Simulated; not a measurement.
# Y2Co2Mn4O10, PBE +U: a self-consistent calculation at fixed positions

Program: an electronic-structure code (development build), plane waves with its own PAW datasets. The cell is a known structure type with other elements put in, at an estimated volume. It was generated, and needn't be a real material.

## Input

Lengths are in Å, energies in eV and positions fractional. Keys for the starting density, mixing and convergence are left out.

```yaml
crystal:
  lattice:
    - [3.67649371, 0.0, 0.0]
    - [0.0, 3.65793051, 0.0]
    - [0.0, 0.0, 14.14252868]
  atoms:
    - { symbol: "Y", position: [0.0, 0.0, 0.25] }
    - { symbol: "Y", position: [0.0, 0.0, 0.75] }
    - { symbol: Co, position: [0.0, 0.0, 0.0], spin: 3.0 }
    - { symbol: Co, position: [0.0, 0.0, 0.5], spin: 3.0 }
    - { symbol: Mn, position: [0.5, 0.5, 0.131995], spin: 4.5 }
    - { symbol: Mn, position: [0.5, 0.5, 0.631995], spin: 4.5 }
    - { symbol: Mn, position: [0.5, 0.5, 0.368005], spin: 4.5 }
    - { symbol: Mn, position: [0.5, 0.5, 0.868005], spin: 4.5 }
    - { symbol: O, position: [0.5, 0.5, 0.0] }
    - { symbol: O, position: [0.5, 0.5, 0.5] }
    - { symbol: O, position: [0.5, 0.0, 0.15685] }
    - { symbol: O, position: [0.5, 0.0, 0.65685] }
    - { symbol: O, position: [0.5, 0.0, 0.34315] }
    - { symbol: O, position: [0.5, 0.0, 0.84315] }
    - { symbol: O, position: [0.0, 0.5, 0.15635] }
    - { symbol: O, position: [0.0, 0.5, 0.65635] }
    - { symbol: O, position: [0.0, 0.5, 0.34365] }
    - { symbol: O, position: [0.0, 0.5, 0.84365] }
kpoints:
  mp_grid: { grid: [5, 5, 2], shift: [0.5, 0.0, 0.0] }
magnetization:
  spin_polarized: true
scf:
  occupations: { method: fermi_dirac }
hamiltonian:
  pseudopotentials: { kind: paw }
  xc: pbe
  hubbard:
    projectors: all-electron-ortho-atomic
    sites:
      - { species: Co, l: d, u_eff: 1.92 }
      - { species: Mn, l: d, u_eff: 4.75 }
basis:
  ecutwfc: 420
```

## Result

- Free energy: -39211.7598 eV per cell, -2178.4311 eV per atom (its zero depends on the PAW datasets)
- Energy extrapolated to zero smearing: -39211.6851 eV per cell
- Valence electrons: 176
- k-points at the start of the run: 26 (the crystal's symmetry wasn't imposed)
- Spin: collinear
- Total spin moment of the cell: about 4.5 μB

Electrons near each atom are the smooth valence density's integral over a sphere (radii in Å: Y 1.40, Co 1.39, Mn 1.40, O 0.95). The spheres may overlap, only waves up to 11 Å⁻¹ are summed, and the values aren't ionic charges. The spin moments are the program's own, from other spheres that don't overlap.

| Atom | Electrons | Spin moment, μB |
|---|---|---|
| Y 1 | 9.37 | 0.00 |
| Y 2 | 9.37 | 0.00 |
| Co 3 | 15.75 | 2.13 |
| Co 4 | 15.75 | 2.13 |
| Mn 5 | 15.90 | 3.19 |
| Mn 6 | 15.90 | 3.19 |
| Mn 7 | 15.90 | -3.19 |
| Mn 8 | 15.90 | -3.19 |
| O 9 | 5.72 | 0.03 |
| O 10 | 5.72 | 0.03 |
| O 11 | 5.85 | 0.00 |
| O 12 | 5.85 | 0.00 |
| O 13 | 5.85 | 0.01 |
| O 14 | 5.85 | 0.01 |
| O 15 | 5.85 | 0.00 |
| O 16 | 5.85 | 0.00 |
| O 17 | 5.85 | 0.01 |
| O 18 | 5.85 | 0.01 |

Long-wave Fourier components of the smooth valence density, as its integral over the cell times exp(-iG·r), in electrons:

| h k l | d, Å | Re | Im |
|---|---|---|---|
| 0 0 2 | 7.071 | 2.09 | 0.00 |
| 1 0 0 | 3.676 | -15.2 | 0.00 |
| 0 1 0 | 3.658 | -15.2 | 0.00 |
| 0 0 4 | 3.536 | -22.2 | 0.00 |
| 1 0 2 | 3.262 | 8.76 | 0.00 |
| 1 0 -2 | 3.262 | 8.76 | 0.00 |
| 0 1 2 | 3.249 | 8.55 | 0.00 |
| 0 1 -2 | 3.249 | 8.56 | 0.00 |
| 1 1 0 | 2.593 | 44.8 | 0.00 |
| 1 -1 0 | 2.593 | 44.8 | 0.00 |
| 1 0 4 | 2.548 | 59.9 | 0.00 |
| 1 0 -4 | 2.548 | 59.9 | 0.00 |
| 0 1 4 | 2.542 | 60.1 | 0.00 |
| 0 1 -4 | 2.542 | 60.1 | 0.00 |

This state isn't known to be the ground state.
